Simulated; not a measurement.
# Cs2CuF6Li, PBE +U: a self-consistent calculation at fixed positions

Program: an electronic-structure code (development build), plane waves with its own PAW datasets. The cell is a known structure type with other elements put in, at an estimated volume. It was generated, and needn't be a real material.

## Input

Lengths are in Å, energies in eV and positions fractional. Keys for the starting density, mixing and convergence are left out.

```yaml
crystal:
  lattice:
    - [0.0, 4.31457735, 4.31457735]
    - [4.31457735, 0.0, 4.31457735]
    - [4.31457735, 4.31457735, 0.0]
  atoms:
    - { symbol: Cs, position: [0.25, 0.25, 0.25] }
    - { symbol: Cs, position: [0.75, 0.75, 0.75] }
    - { symbol: Cu, position: [0.0, 0.0, 0.0], spin: 1.0 }
    - { symbol: F, position: [0.7769, 0.2231, 0.2231] }
    - { symbol: F, position: [0.2231, 0.7769, 0.2231] }
    - { symbol: F, position: [0.2231, 0.7769, 0.7769] }
    - { symbol: F, position: [0.7769, 0.2231, 0.7769] }
    - { symbol: F, position: [0.2231, 0.2231, 0.7769] }
    - { symbol: F, position: [0.7769, 0.7769, 0.2231] }
    - { symbol: Li, position: [0.5, 0.5, 0.5] }
kpoints:
  mp_grid: { grid: [4, 4, 4], shift: [0.0, 0.0, 0.0] }
magnetization:
  spin_polarized: true
scf:
  occupations: { method: gaussian, width: 0.2284 }
  lower_state_search: "off"
hamiltonian:
  pseudopotentials: { kind: paw }
  xc: pbe
  hubbard: { projectors: atomic, sites: [{ species: Cu, l: d, u_eff: 1.43 }] }
basis:
  ecutwfc: 420
```

## Result

- Free energy: -23027.0525 eV per cell, -2302.7052 eV per atom (its zero depends on the PAW datasets)
- Energy extrapolated to zero smearing: -23027.0524 eV per cell
- Valence electrons: 82
- k-points at the start of the run: 8
- Spin: collinear
- Total spin moment of the cell: about 2.0 μB

Electrons near each atom are the smooth valence density's integral over a sphere (radii in Å: Cs 1.40, Cu 1.40, F 0.96, Li 1.40). The spheres may overlap, only waves up to 11 Å⁻¹ are summed, and the values aren't ionic charges. The spin moments are the program's own, from other spheres that don't overlap.

| Atom | Electrons | Spin moment, μB |
|---|---|---|
| Cs 1 | 6.74 | 0.00 |
| Cs 2 | 6.74 | 0.00 |
| Cu 3 | 19.34 | 1.10 |
| F 4 | 6.68 | 0.14 |
| F 5 | 6.68 | 0.14 |
| F 6 | 6.68 | 0.14 |
| F 7 | 6.68 | 0.14 |
| F 8 | 6.68 | 0.14 |
| F 9 | 6.68 | 0.14 |
| Li 10 | 2.32 | 0.01 |

Eigenvalues of the Hubbard occupation matrices (spin up; spin down):

- Cu 3 3d: 0.99 0.99 0.99 0.99 0.99; 0.56 0.56 0.99 0.99 0.99

Long-wave Fourier components of the smooth valence density, as its integral over the cell times exp(-iG·r), in electrons:

| h k l | d, Å | Re | Im |
|---|---|---|---|
| 0 0 1 | 4.982 | 21.1 | 0.00 |
| 0 1 0 | 4.982 | 21.1 | 0.00 |
| 1 0 0 | 4.982 | 21.1 | 0.00 |
| 1 1 1 | 4.982 | 21.1 | 0.00 |
| 0 1 1 | 4.315 | 21.2 | 0.00 |
| 1 0 1 | 4.315 | 21.2 | 0.00 |
| 1 1 0 | 4.315 | 21.2 | 0.00 |
| 0 1 -1 | 3.051 | 12.5 | 0.00 |
| 1 0 -1 | 3.051 | 12.5 | 0.00 |
| 1 1 2 | 3.051 | 12.5 | 0.00 |
| 1 2 1 | 3.051 | 12.5 | 0.00 |
| 1 -1 0 | 3.051 | 12.5 | 0.00 |
| 2 1 1 | 3.051 | 12.5 | 0.00 |
| 0 1 2 | 2.602 | 10.1 | 0.00 |

This state isn't known to be the ground state.
